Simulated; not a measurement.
# S6Tl6Si2, r2SCAN: a self-consistent calculation at fixed positions

Program: an electronic-structure code (development build), plane waves with its own PAW datasets. The cell is a known structure type with other elements put in, at an estimated volume. It was generated, and needn't be a real material.

## Input

Lengths are in Å, energies in eV and positions fractional. Keys for the starting density, mixing and convergence are left out.

```yaml
crystal:
  lattice:
    - [5.523991, 0.0, 0.0]
    - [0.0, 9.841511, 0.0]
    - [-0.960001, 0.0, 6.720071]
  atoms:
    - { symbol: S, position: [0.6772, 0.25, 0.4384] }
    - { symbol: S, position: [0.3228, 0.75, 0.5616] }
    - { symbol: Tl, position: [0.7298, 0.5553, 0.329] }
    - { symbol: Tl, position: [0.2702, 0.0553, 0.671] }
    - { symbol: Tl, position: [0.2702, 0.4447, 0.671] }
    - { symbol: Tl, position: [0.7298, 0.9447, 0.329] }
    - { symbol: Si, position: [0.396, 0.25, 0.254] }
    - { symbol: Si, position: [0.604, 0.75, 0.746] }
    - { symbol: S, position: [0.2461, 0.0858, 0.1722] }
    - { symbol: S, position: [0.7539, 0.5858, 0.8278] }
    - { symbol: S, position: [0.7539, 0.9142, 0.8278] }
    - { symbol: S, position: [0.2461, 0.4142, 0.1722] }
    - { symbol: Tl, position: [0.8232, 0.25, 0.9746] }
    - { symbol: Tl, position: [0.1768, 0.75, 0.0254] }
kpoints:
  mp_grid: { grid: [4, 2, 3], shift: [0.0, 0.5, 0.5] }
magnetization:
  spin_polarized: false
scf:
  occupations: { method: fermi_dirac }
  lower_state_search: "off"
hamiltonian:
  pseudopotentials: { kind: paw }
  xc: r2scan
basis:
  ecutwfc: 500
```

## Result

- Free energy: -75466.9927 eV per cell, -5390.4995 eV per atom (its zero depends on the PAW datasets)
- Energy extrapolated to zero smearing: -75466.9151 eV per cell
- Valence electrons: 122
- k-points at the start of the run: 7
- Spin: not polarised

Electrons near each atom are the smooth valence density's integral over a sphere (radii in Å: S 1.32, Tl 1.40, Si 1.40). The spheres may overlap, only waves up to 11 Å⁻¹ are summed, and the values aren't ionic charges.

| Atom | Electrons |
|---|---|
| S 1 | 5.63 |
| S 2 | 5.63 |
| Tl 3 | 11.17 |
| Tl 4 | 11.17 |
| Tl 5 | 11.17 |
| Tl 6 | 11.17 |
| Si 7 | 5.24 |
| Si 8 | 5.24 |
| S 9 | 5.63 |
| S 10 | 5.63 |
| S 11 | 5.63 |
| S 12 | 5.63 |
| Tl 13 | 11.19 |
| Tl 14 | 11.19 |

Long-wave Fourier components of the smooth valence density, as its integral over the cell times exp(-iG·r), in electrons:

| h k l | d, Å | Re | Im |
|---|---|---|---|
| 0 0 1 | 6.720 | 0.77 | 0.00 |
| 0 1 1 | 5.550 | -1.72 | 0.00 |
| 0 1 -1 | 5.550 | 1.72 | 0.00 |
| 1 0 0 | 5.468 | -4.01 | 0.00 |
| 0 2 0 | 4.921 | 5.22 | 0.00 |
| 1 1 0 | 4.780 | 0.30 | 0.00 |
| 1 -1 0 | 4.780 | -0.30 | 0.00 |
| 1 0 -1 | 4.570 | -1.32 | 0.00 |
| 1 1 -1 | 4.145 | 7.16 | 0.00 |
| 1 -1 -1 | 4.145 | -7.16 | 0.00 |
| 1 0 1 | 3.975 | 28.2 | 0.00 |
| 0 2 1 | 3.970 | -19.8 | 0.00 |
| 0 2 -1 | 3.970 | -19.8 | 0.00 |
| 1 1 1 | 3.686 | 14.4 | 0.00 |

This state isn't known to be the ground state.
